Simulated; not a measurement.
# Cl10Sb2, a composed functional: a self-consistent calculation at fixed positions

Program: an electronic-structure code (development build), plane waves with its own PAW datasets. The cell is a slab in vacuum. It was generated, and needn't be a real material.

## Input

Lengths are in Å, energies in eV and positions fractional. Keys for the starting density, mixing and convergence are left out.

```yaml
crystal:
  lattice:
    - [8.15017, 0.0, 0.0]
    - [0.095017, -7.492338, 0.0]
    - [0.0, 0.0, 22.51724292]
  atoms:
    - { symbol: Cl, position: [0.543766, 0.388282, 0.38425969] }
    - { symbol: Cl, position: [0.042946, 0.895135, 0.48341004] }
    - { symbol: Cl, position: [0.949598, 0.379675, 0.38181266] }
    - { symbol: Cl, position: [0.461169, 0.891752, 0.48388839] }
    - { symbol: Sb, position: [0.245636, 0.374558, 0.38065305] }
    - { symbol: Sb, position: [0.743076, 0.885185, 0.47688406] }
    - { symbol: Cl, position: [0.246274, 0.635076, 0.61904302] }
    - { symbol: Cl, position: [0.741466, 0.630377, 0.52982238] }
    - { symbol: Cl, position: [0.258325, 0.395507, 0.48956214] }
    - { symbol: Cl, position: [0.758957, 0.146853, 0.52787443] }
    - { symbol: Cl, position: [0.264799, 0.165799, 0.62251151] }
    - { symbol: Cl, position: [0.745736, 0.891598, 0.37748849] }
kpoints:
  mp_grid: { grid: [3, 3, 1], shift: [0.5, 0.5, 0.0] }
magnetization:
  spin_polarized: false
scf:
  occupations: { method: fermi_dirac }
  lower_state_search: "off"
hamiltonian:
  pseudopotentials: { kind: paw }
  xc: { exchange: pbe, correlation: lyp }
efield:
  axis: 3
  dipole_correction: true
basis:
  ecutwfc: 420
```

## Result

- Free energy: -23772.2902 eV per cell, -1981.0242 eV per atom (its zero depends on the PAW datasets)
- Energy extrapolated to zero smearing: -23772.0862 eV per cell
- Valence electrons: 100
- k-points at the start of the run: 5
- Spin: not polarised

Electrons near each atom are the smooth valence density's integral over a sphere (radii in Å: Cl 1.28, Sb 1.40). The spheres may overlap, only waves up to 11 Å⁻¹ are summed, and the values aren't ionic charges.

| Atom | Electrons |
|---|---|
| Cl 1 | 6.15 |
| Cl 2 | 6.15 |
| Cl 3 | 6.15 |
| Cl 4 | 6.22 |
| Sb 5 | 12.87 |
| Sb 6 | 13.38 |
| Cl 7 | 5.83 |
| Cl 8 | 6.21 |
| Cl 9 | 6.07 |
| Cl 10 | 6.20 |
| Cl 11 | 5.83 |
| Cl 12 | 6.23 |

Long-wave Fourier components of the smooth valence density, as the integral over the cell of the density times exp(-iG·r), in electrons:

| h k l | d, Å | Re | Im |
|---|---|---|---|
| 0 0 1 | 22.517 | -85.0 | -16.0 |
| 0 0 2 | 11.259 | 48.9 | 23.6 |
| 1 0 0 | 8.149 | -1.25 | 0.54 |
| 1 0 1 | 7.663 | 6.67 | -4.78 |
| 1 0 -1 | 7.663 | -4.30 | -4.07 |
| 0 0 3 | 7.506 | -12.7 | -19.8 |
| 0 1 0 | 7.492 | -0.54 | -2.29 |
| 0 1 1 | 7.109 | -9.92 | 4.94 |
| 0 1 -1 | 7.109 | 3.75 | -7.79 |
| 1 0 2 | 6.601 | -7.92 | 13.8 |
| 1 0 -2 | 6.601 | 5.89 | 13.0 |
| 0 1 2 | 6.237 | 20.6 | 2.06 |
| 0 1 -2 | 6.237 | 2.57 | 18.1 |
| 0 0 4 | 5.629 | -5.52 | 8.51 |

This state isn't known to be the ground state.
